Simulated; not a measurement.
# CeSe2Cs, r2SCAN: a self-consistent calculation at fixed positions

Program: an electronic-structure code (development build), plane waves with its own PAW datasets. The cell is a crystal's, with a point defect. It was generated, and needn't be a real material.

## Input

Lengths are in Å, energies in eV and positions fractional. Keys for the starting density, mixing and convergence are left out.

```yaml
crystal:
  lattice:
    - [2.216045, 3.791318, -0.00619]
    - [-2.124739, 3.738602, -0.002452]
    - [-2.161977, 1.219547, 7.876415]
  atoms:
    - { symbol: Ce, position: [0.496394, 0.007566, 0.49656] }
    - { symbol: Se, position: [0.232797, 0.524144, 0.696853] }
    - { symbol: Se, position: [0.769606, 0.44845, 0.304586] }
    - { symbol: Cs, position: [0.000273, 0.99868, 0.000576] }
kpoints:
  mp_grid: { grid: [5, 5, 3], shift: [0.5, 0.5, 0.0] }
magnetization:
  spin_polarized: false
scf:
  occupations: { method: gaussian, width: 0.0918 }
  lower_state_search: standard
hamiltonian:
  pseudopotentials: { kind: paw }
  xc: r2scan
basis:
  ecutwfc: 500
```

## Result

- Free energy: -23239.2190 eV per cell, -5809.8048 eV per atom (its zero depends on the PAW datasets)
- Energy extrapolated to zero smearing: -23239.1941 eV per cell
- Valence electrons: 53
- k-points at the start of the run: 38
- Spin: not polarised

Electrons near each atom are the smooth valence density's integral over a sphere (radii in Å: Ce 1.40, Se 1.40, Cs 1.40). The spheres may overlap, only waves up to 11 Å⁻¹ are summed, and the values aren't ionic charges.

| Atom | Electrons |
|---|---|
| Ce 1 | 9.25 |
| Se 2 | 15.15 |
| Se 3 | 15.18 |
| Cs 4 | 6.71 |

Long-wave Fourier components of the smooth valence density, as the integral over the cell of the density times exp(-iG·r), in electrons:

| h k l | d, Å | Re | Im |
|---|---|---|---|
| 0 0 1 | 7.876 | -12.7 | -0.19 |
| 0 0 2 | 3.938 | -8.75 | 0.43 |
| 1 0 0 | 3.750 | 1.05 | -0.17 |
| 1 1 0 | 3.719 | 1.21 | 0.43 |
| 0 1 1 | 3.676 | 0.68 | 0.39 |
| 1 0 -1 | 3.620 | -13.8 | 0.09 |
| 1 1 1 | 3.584 | -13.8 | -1.78 |
| 0 1 0 | 3.549 | -13.7 | -2.28 |
| 1 0 1 | 3.192 | 28.9 | -0.04 |
| 1 1 -1 | 3.178 | 28.7 | 1.50 |
| 0 1 2 | 3.149 | 28.7 | 1.57 |
| 1 0 -2 | 2.965 | 9.99 | 0.12 |
| 1 1 2 | 2.941 | 9.79 | 0.72 |
| 0 1 -1 | 2.923 | 10.1 | 1.41 |

This state isn't known to be the ground state. Spin polarisation was switched off, and a magnetic state may lie much lower.
